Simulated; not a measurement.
# Cs3InF8C, r2SCAN: a self-consistent calculation at fixed positions

Program: an electronic-structure code (development build), plane waves with its own PAW datasets. The cell is a slab in vacuum. It was generated, and needn't be a real material.

## Input

Lengths are in Å, energies in eV and positions fractional. Keys for the starting density, mixing and convergence are left out.

```yaml
crystal:
  lattice:
    - [11.32087, 0.0, 0.0]
    - [1.210238, -7.110112, 0.0]
    - [0.0, 0.0, 20.19725301]
  atoms:
    - { symbol: Cs, position: [0.686703, 0.015235, 0.5026762] }
    - { symbol: Cs, position: [0.934683, 0.479739, 0.42754409] }
    - { symbol: Cs, position: [0.31341, 0.222684, 0.47980199] }
    - { symbol: In, position: [0.577141, 0.56372, 0.42084931] }
    - { symbol: F, position: [0.654693, 0.554112, 0.4944012] }
    - { symbol: F, position: [0.983482, 0.539264, 0.57915069] }
    - { symbol: F, position: [0.408089, 0.612877, 0.45034996] }
    - { symbol: F, position: [0.118708, 0.95702, 0.54149593] }
    - { symbol: F, position: [0.087387, 0.062393, 0.43124859] }
    - { symbol: F, position: [0.960142, 0.871291, 0.48197883] }
    - { symbol: F, position: [0.112348, 0.558301, 0.54741538] }
    - { symbol: F, position: [0.453375, 0.809908, 0.44365913] }
    - { symbol: C, position: [0.053069, 0.967958, 0.48168184] }
kpoints:
  mp_grid: { grid: [2, 3, 1], shift: [0.5, 0.5, 0.0] }
magnetization:
  spin_polarized: false
scf:
  occupations: { method: gaussian, width: 0.2798 }
  lower_state_search: "off"
hamiltonian:
  pseudopotentials: { kind: paw }
  xc: r2scan
efield:
  axis: 3
  dipole_correction: true
  amplitude: -0.176
basis:
  ecutwfc: 500
```

## Result

- Free energy: -29389.0031 eV per cell, -2260.6925 eV per atom (its zero depends on the PAW datasets)
- Energy extrapolated to zero smearing: -29388.8116 eV per cell
- Valence electrons: 100
- k-points at the start of the run: 3
- Spin: not polarised

Electrons near each atom are the smooth valence density's integral over a sphere (radii in Å: Cs 1.40, In 1.40, F 0.96, C 1.06). The spheres may overlap, only waves up to 11 Å⁻¹ are summed, and the values aren't ionic charges.

| Atom | Electrons |
|---|---|
| Cs 1 | 6.66 |
| Cs 2 | 6.67 |
| Cs 3 | 6.67 |
| In 4 | 12.34 |
| F 5 | 6.89 |
| F 6 | 6.60 |
| F 7 | 6.80 |
| F 8 | 6.76 |
| F 9 | 6.88 |
| F 10 | 6.84 |
| F 11 | 6.61 |
| F 12 | 6.77 |
| C 13 | 5.20 |

Long-wave Fourier components of the smooth valence density, as its integral over the cell times exp(-iG·r), in electrons:

| h k l | d, Å | Re | Im |
|---|---|---|---|
| 0 0 1 | 20.197 | -93.3 | -12.5 |
| 1 0 0 | 11.160 | 7.06 | -2.78 |
| 0 0 2 | 10.099 | 75.1 | 21.6 |
| 1 0 1 | 9.768 | -4.33 | 12.5 |
| 1 0 -1 | 9.768 | -8.83 | -6.62 |
| 1 0 2 | 7.488 | 1.56 | -20.2 |
| 1 0 -2 | 7.488 | 8.80 | 13.8 |
| 0 1 0 | 7.110 | -11.3 | 18.2 |
| 0 0 3 | 6.732 | -50.4 | -25.4 |
| 0 1 1 | 6.707 | 10.9 | -15.0 |
| 0 1 -1 | 6.707 | 6.77 | -19.0 |
| 1 1 0 | 6.512 | 7.31 | -14.9 |
| 1 1 1 | 6.198 | -18.7 | 5.55 |
| 1 1 -1 | 6.198 | 4.24 | 19.8 |

This state isn't known to be the ground state.
